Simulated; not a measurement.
# F10Na2, r2SCAN: a self-consistent calculation at fixed positions

Program: an electronic-structure code (development build), plane waves with its own PAW datasets. The cell is a known structure type with other elements put in, then strained and with its atoms displaced. It was generated, and needn't be a real material.

## Input

Lengths are in Å, energies in eV and positions fractional. Keys for the starting density, mixing and convergence are left out.

```yaml
crystal:
  lattice:
    - [0.013746, 5.465462, 0.04033]
    - [5.442662, 0.013746, -0.033487]
    - [2.760119, 2.701167, -5.205645]
  atoms:
    - { symbol: F, position: [0.866951, 0.301187, 0.723511] }
    - { symbol: F, position: [0.26175, 0.491619, 0.708503] }
    - { symbol: F, position: [0.448489, 0.00186, 0.728473] }
    - { symbol: F, position: [0.915768, 0.803656, 0.732384] }
    - { symbol: F, position: [0.697898, 0.636385, 0.200317] }
    - { symbol: F, position: [0.161785, 0.782335, 0.249454] }
    - { symbol: F, position: [0.042264, 0.232726, 0.286517] }
    - { symbol: F, position: [0.551079, 0.050599, 0.260207] }
    - { symbol: F, position: [0.499716, 0.962328, 0.008831] }
    - { symbol: F, position: [0.011583, 0.547495, 0.008311] }
    - { symbol: Na, position: [0.223382, 0.264801, 0.558279] }
    - { symbol: Na, position: [0.742749, 0.73382, 0.510386] }
kpoints:
  mp_grid: { grid: [4, 4, 4], shift: [0.5, 0.5, 0.0] }
magnetization:
  spin_polarized: false
scf:
  occupations: { method: fermi_dirac }
  lower_state_search: "off"
hamiltonian:
  pseudopotentials: { kind: paw }
  xc: r2scan
basis:
  ecutwfc: 500
```

## Result

- Free energy: -11050.4936 eV per cell, -920.8745 eV per atom (its zero depends on the PAW datasets)
- Energy extrapolated to zero smearing: -11050.3654 eV per cell
- Valence electrons: 88
- k-points at the start of the run: 32
- Spin: not polarised

Electrons near each atom are the smooth valence density's integral over a sphere (radii in Å: F 0.96, Na 1.40). The spheres may overlap, only waves up to 11 Å⁻¹ are summed, and the values aren't ionic charges.

| Atom | Electrons |
|---|---|
| F 1 | 6.51 |
| F 2 | 6.50 |
| F 3 | 6.46 |
| F 4 | 6.45 |
| F 5 | 6.43 |
| F 6 | 6.45 |
| F 7 | 6.41 |
| F 8 | 6.43 |
| F 9 | 6.27 |
| F 10 | 6.26 |
| Na 11 | 9.00 |
| Na 12 | 8.39 |

Long-wave Fourier components of the smooth valence density, as its integral over the cell times exp(-iG·r), in electrons:

| h k l | d, Å | Re | Im |
|---|---|---|---|
| 0 0 1 | 5.208 | -6.76 | 2.87 |
| 1 0 0 | 4.869 | 5.64 | 0.16 |
| 0 1 1 | 4.848 | 6.05 | 2.10 |
| 1 0 1 | 4.810 | 0.32 | 4.19 |
| 0 1 0 | 4.799 | 2.53 | 5.37 |
| 1 1 1 | 3.866 | -6.35 | -2.45 |
| 1 -1 0 | 3.846 | -5.35 | 3.27 |
| 1 -1 -1 | 3.123 | -17.2 | -4.89 |
| 1 1 0 | 3.107 | -29.6 | -1.40 |
| 1 1 2 | 3.102 | -15.1 | 6.69 |
| 1 -1 1 | 3.066 | -23.9 | -3.41 |
| 1 0 -1 | 2.951 | -5.16 | -0.44 |
| 0 1 2 | 2.944 | -4.57 | 7.29 |
| 1 0 2 | 2.911 | -4.59 | 2.49 |

This state isn't known to be the ground state.
